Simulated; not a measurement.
# MgPtLi, RPBE: a self-consistent calculation at fixed positions

Program: an electronic-structure code (development build), plane waves with its own PAW datasets. The cell is a crystal's, with a point defect. It was generated, and needn't be a real material.

## Input

Lengths are in Å, energies in eV and positions fractional. Keys for the starting density, mixing and convergence are left out.

```yaml
crystal:
  lattice:
    - [0.065028, 3.270941, 3.248655]
    - [3.118083, 0.151723, 3.16196]
    - [3.279041, 3.345204, -0.009235]
  atoms:
    - { symbol: Mg, position: [0.496113, 0.539464, 0.465266] }
    - { symbol: Pt, position: [0.252338, 0.288288, 0.217097] }
    - { symbol: Li, position: [0.711289, 0.853124, 0.705542] }
kpoints:
  mp_grid: { grid: [5, 5, 5], shift: [0.5, 0.5, 0.0] }
magnetization:
  spin_polarized: false
scf:
  occupations: { method: cold, width: 0.0835 }
  lower_state_search: "off"
hamiltonian:
  pseudopotentials: { kind: paw }
  xc: rpbe
basis:
  ecutwfc: 420
```

## Result

- Free energy: -14669.3225 eV per cell, -4889.7742 eV per atom (its zero depends on the PAW datasets)
- Energy extrapolated to zero smearing: -14669.3220 eV per cell
- Valence electrons: 31
- k-points at the start of the run: 63
- Spin: not polarised

Electrons near each atom are the smooth valence density's integral over a sphere (radii in Å: Mg 1.40, Pt 1.40, Li 1.40). The spheres may overlap, only waves up to 11 Å⁻¹ are summed, and the values aren't ionic charges.

| Atom | Electrons |
|---|---|
| Mg 1 | 8.99 |
| Pt 2 | 16.83 |
| Li 3 | 2.54 |

Long-wave Fourier components of the smooth valence density, as the integral over the cell of the density times exp(-iG·r), in electrons:

| h k l | d, Å | Re | Im |
|---|---|---|---|
| 0 0 1 | 3.791 | -5.45 | -12.5 |
| 1 1 1 | 3.774 | -7.36 | 11.0 |
| 1 0 0 | 3.674 | -8.33 | -11.0 |
| 0 1 0 | 3.543 | -9.02 | -8.73 |
| 1 0 1 | 3.225 | -5.90 | -1.37 |
| 1 1 0 | 3.208 | -5.75 | 2.00 |
| 0 1 1 | 3.159 | -5.86 | 0.83 |
| 1 1 2 | 2.342 | 15.8 | 2.86 |
| 2 1 1 | 2.304 | 15.8 | -0.20 |
| 1 0 -1 | 2.287 | 15.4 | -2.99 |
| 0 1 -1 | 2.246 | 13.4 | -7.34 |
| 1 2 1 | 2.216 | 14.3 | -4.77 |
| 1 -1 0 | 2.181 | 14.0 | 4.48 |
| 2 1 2 | 1.988 | -5.20 | -6.21 |

This state isn't known to be the ground state.
